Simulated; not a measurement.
# Cl6Mg2Cs3Br, a composed functional: a self-consistent calculation at fixed positions

Program: an electronic-structure code (development build), plane waves with its own PAW datasets. The cell is a crystal's, with a point defect. It was generated, and needn't be a real material.

## Input

Lengths are in Å, energies in eV and positions fractional. Keys for the starting density, mixing and convergence are left out.

```yaml
crystal:
  lattice:
    - [-0.08325, 5.242762, -0.063913]
    - [5.01981, -0.08325, 0.146074]
    - [2.087909, 2.746184, -13.033652]
  atoms:
    - { symbol: Cl, position: [0.502761, 0.528221, 0.998713] }
    - { symbol: Cl, position: [0.575094, 0.078818, 0.802631] }
    - { symbol: Cl, position: [0.08524, 0.618982, 0.792175] }
    - { symbol: Cl, position: [0.395028, 0.905953, 0.188373] }
    - { symbol: Cl, position: [0.867269, 0.4181, 0.205992] }
    - { symbol: Mg, position: [0.387813, 0.455504, 0.19631] }
    - { symbol: Mg, position: [0.566436, 0.597336, 0.811059] }
    - { symbol: Cs, position: [0.161225, 0.198758, 0.625265] }
    - { symbol: Cs, position: [0.806135, 0.847536, 0.381379] }
    - { symbol: Br, position: [0.295601, 0.325296, 0.401915] }
    - { symbol: Cl, position: [0.687657, 0.699886, 0.614152] }
    - { symbol: Cs, position: [0.982526, 0.958166, 0.023597] }
kpoints:
  mp_grid: { grid: [4, 4, 2], shift: [0.5, 0.5, 0.0] }
magnetization:
  spin_polarized: false
scf:
  occupations: { method: fermi_dirac }
  lower_state_search: "off"
hamiltonian:
  pseudopotentials: { kind: paw }
  xc: { exchange: { b88: 0.19, slater: 0.81 }, correlation: lda }
basis:
  ecutwfc: 420
```

## Result

- Free energy: -29548.5248 eV per cell, -2462.3771 eV per atom (its zero depends on the PAW datasets)
- Energy extrapolated to zero smearing: -29548.5248 eV per cell
- Valence electrons: 96
- k-points at the start of the run: 16
- Spin: not polarised

Electrons near each atom are the smooth valence density's integral over a sphere (radii in Å: Cl 1.28, Mg 1.40, Cs 1.40, Br 1.40). The spheres may overlap, only waves up to 11 Å⁻¹ are summed, and the values aren't ionic charges.

| Atom | Electrons |
|---|---|
| Cl 1 | 6.24 |
| Cl 2 | 6.24 |
| Cl 3 | 6.22 |
| Cl 4 | 6.27 |
| Cl 5 | 6.23 |
| Mg 6 | 8.97 |
| Mg 7 | 8.92 |
| Cs 8 | 6.73 |
| Cs 9 | 6.70 |
| Br 10 | 6.15 |
| Cl 11 | 6.22 |
| Cs 12 | 6.69 |

Long-wave Fourier components of the smooth valence density, as its integral over the cell times exp(-iG·r), in electrons:

| h k l | d, Å | Re | Im |
|---|---|---|---|
| 0 0 1 | 13.055 | 7.58 | -0.27 |
| 0 0 2 | 6.528 | -17.1 | -2.48 |
| 1 0 1 | 5.161 | -12.7 | -1.50 |
| 1 0 0 | 5.114 | -13.1 | -0.19 |
| 0 1 0 | 4.975 | -13.0 | 6.45 |
| 0 1 1 | 4.870 | -11.0 | 4.92 |
| 1 0 2 | 4.536 | 3.15 | -1.40 |
| 0 1 -1 | 4.455 | 1.69 | 3.13 |
| 1 0 -1 | 4.443 | -0.34 | 0.95 |
| 0 0 3 | 4.352 | -9.73 | -2.61 |
| 0 1 2 | 4.239 | 6.12 | -0.91 |
| 1 0 3 | 3.743 | 14.3 | 0.96 |
| 0 1 -2 | 3.725 | 12.9 | -0.82 |
| 1 -1 0 | 3.680 | 21.9 | 5.11 |

This state isn't known to be the ground state.
